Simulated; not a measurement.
# As4H12, a composed functional: a self-consistent calculation at fixed positions

Program: an electronic-structure code (development build), plane waves with its own PAW datasets. The cell is a slab in vacuum. It was generated, and needn't be a real material.

## Input

Lengths are in Å, energies in eV and positions fractional. Keys for the starting density, mixing and convergence are left out.

```yaml
crystal:
  lattice:
    - [6.553275, 0.0, 0.0]
    - [-0.001241, -6.548828, 0.0]
    - [0.0, 0.0, 14.583266]
  atoms:
    - { symbol: As, position: [0.253507, 0.251872, 0.070553] }
    - { symbol: As, position: [0.248572, 0.752586, 0.295998] }
    - { symbol: As, position: [0.750528, 0.252086, 0.295905] }
    - { symbol: As, position: [0.752172, 0.752155, 0.070805] }
    - { symbol: H, position: [0.186499, 0.001241, 0.184849] }
    - { symbol: H, position: [0.001797, 0.501336, 0.265272] }
    - { symbol: H, position: [0.814679, 0.000162, 0.181905] }
    - { symbol: H, position: [0.001406, 0.500062, 0.09965] }
    - { symbol: H, position: [0.999918, 0.499346, 0.042257] }
    - { symbol: H, position: [0.503525, 0.688733, 0.406191] }
    - { symbol: H, position: [0.999831, 0.502031, 0.324383] }
    - { symbol: H, position: [0.501833, 0.317796, 0.407803] }
    - { symbol: H, position: [0.31719, 0.003225, 0.18337] }
    - { symbol: H, position: [0.500012, 0.189457, 0.409] }
    - { symbol: H, position: [0.68206, 0.00316, 0.184942] }
    - { symbol: H, position: [0.503145, 0.820441, 0.408367] }
kpoints:
  mp_grid: { grid: [3, 3, 1], shift: [0.5, 0.5, 0.0] }
magnetization:
  spin_polarized: false
scf:
  occupations: { method: gaussian, width: 0.013 }
  lower_state_search: "off"
hamiltonian:
  pseudopotentials: { kind: paw }
  xc: { exchange: b88, correlation: lda }
basis:
  ecutwfc: 420
```

## Result

- Free energy: -19800.5702 eV per cell, -1237.5356 eV per atom (its zero depends on the PAW datasets)
- Energy extrapolated to zero smearing: -19800.5688 eV per cell
- Valence electrons: 72
- k-points at the start of the run: 5
- Spin: not polarised

Electrons near each atom are the smooth valence density's integral over a sphere (radii in Å: As 1.40, H 0.66). The spheres may overlap, only waves up to 11 Å⁻¹ are summed, and the values aren't ionic charges.

| Atom | Electrons |
|---|---|
| As 1 | 13.51 |
| As 2 | 13.54 |
| As 3 | 13.54 |
| As 4 | 13.51 |
| H 5 | 0.69 |
| H 6 | 0.69 |
| H 7 | 0.68 |
| H 8 | 0.70 |
| H 9 | 0.70 |
| H 10 | 0.70 |
| H 11 | 0.68 |
| H 12 | 0.71 |
| H 13 | 0.69 |
| H 14 | 0.71 |
| H 15 | 0.68 |
| H 16 | 0.70 |

Long-wave Fourier components of the smooth valence density, as its integral over the cell times exp(-iG·r), in electrons:

| h k l | d, Å | Re | Im |
|---|---|---|---|
| 0 0 1 | 14.583 | 17.7 | -49.1 |
| 0 0 2 | 7.292 | -7.08 | -6.09 |
| 1 0 0 | 6.553 | 0.02 | 0.03 |
| 0 1 0 | 6.549 | 0.13 | -0.03 |
| 1 0 1 | 5.978 | 3.75 | -0.57 |
| 1 0 -1 | 5.978 | 3.69 | 0.49 |
| 0 1 1 | 5.974 | 0.30 | -0.80 |
| 0 1 -1 | 5.974 | 0.29 | 0.74 |
| 1 0 2 | 4.874 | -1.72 | -3.07 |
| 1 0 -2 | 4.874 | -1.71 | 3.06 |
| 0 1 2 | 4.872 | -1.70 | -1.85 |
| 0 1 -2 | 4.872 | -1.65 | 1.78 |
| 0 0 3 | 4.861 | 23.8 | -10.7 |
| 1 -1 0 | 4.633 | -2.90 | -0.58 |

This state isn't known to be the ground state.
